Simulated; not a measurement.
# Ba2BiYO6, r2SCAN0: a self-consistent calculation at fixed positions

Program: an electronic-structure code (development build), plane waves with its own PAW datasets. The cell is strained, with displaced atoms. It was generated, and needn't be a real material.

## Input

Lengths are in Å, energies in eV and positions fractional. Keys for the starting density, mixing and convergence are left out.

```yaml
crystal:
  lattice:
    - [0.033002, 4.246856, 4.391734]
    - [4.517748, 0.030045, 4.394691]
    - [4.417819, 4.149884, 0.129974]
  atoms:
    - { symbol: Ba, position: [0.251443, 0.223747, 0.266264] }
    - { symbol: Ba, position: [0.739702, 0.713589, 0.783752] }
    - { symbol: Bi, position: [0.002931, 0.992938, 0.994437] }
    - { symbol: "Y", position: [0.529467, 0.50913, 0.480017] }
    - { symbol: O, position: [0.741755, 0.251082, 0.250784] }
    - { symbol: O, position: [0.239049, 0.747306, 0.241834] }
    - { symbol: O, position: [0.262298, 0.742834, 0.75255] }
    - { symbol: O, position: [0.765329, 0.201357, 0.773958] }
    - { symbol: O, position: [0.240613, 0.22537, 0.758864] }
    - { symbol: O, position: [0.783608, 0.750768, 0.21742] }
kpoints:
  mp_grid: { grid: [2, 2, 2], shift: [0, 0, 0] }
magnetization:
  spin_polarized: false
scf:
  occupations: { method: fermi_dirac }
hamiltonian:
  pseudopotentials: { kind: paw }
  xc: r2scan0
basis:
  ecutwfc: 500
```

## Result

The hybrid ran on the mesh above. Its free energy and density were then corrected to a 4×4×4 mesh, by adding the change that an r2SCAN run showed between the two meshes.

- Free energy: -31615.9431 eV per cell, -3161.5943 eV per atom (its zero depends on the PAW datasets)
- Valence electrons: 82
- k-points at the start of the run: 8
- Spin: not polarised

Electrons near each atom are the smooth valence density's integral over a sphere (radii in Å: Ba 1.40, Bi 1.40, Y 1.40, O 0.95). The spheres may overlap, only waves up to 11 Å⁻¹ are summed, and the values aren't ionic charges.

| Atom | Electrons |
|---|---|
| Ba 1 | 7.30 |
| Ba 2 | 7.31 |
| Bi 3 | 13.37 |
| Y 4 | 9.07 |
| O 5 | 5.70 |
| O 6 | 5.75 |
| O 7 | 5.71 |
| O 8 | 5.81 |
| O 9 | 5.71 |
| O 10 | 5.80 |

Long-wave Fourier components of the smooth valence density, as the integral over the cell of the density times exp(-iG·r), in electrons:

| h k l | d, Å | Re | Im |
|---|---|---|---|
| 1 1 1 | 5.058 | 5.44 | 1.66 |
| 1 0 0 | 5.012 | 4.69 | 1.06 |
| 0 1 0 | 5.007 | 5.11 | 1.18 |
| 0 0 1 | 4.859 | 6.65 | -0.62 |
| 0 1 1 | 4.449 | 16.9 | 3.63 |
| 1 1 0 | 4.325 | 17.4 | -2.32 |
| 1 0 1 | 4.182 | 17.4 | 1.55 |
| 1 2 1 | 3.150 | 11.0 | 2.69 |
| 1 -1 0 | 3.072 | 11.2 | -1.89 |
| 1 0 -1 | 3.055 | 10.9 | 0.92 |
| 2 1 1 | 3.053 | 10.9 | -1.55 |
| 1 1 2 | 3.023 | 10.7 | 1.22 |
| 0 1 -1 | 2.962 | 10.5 | -0.20 |
| 0 2 1 | 2.687 | 4.47 | 1.32 |

This state isn't known to be the ground state.
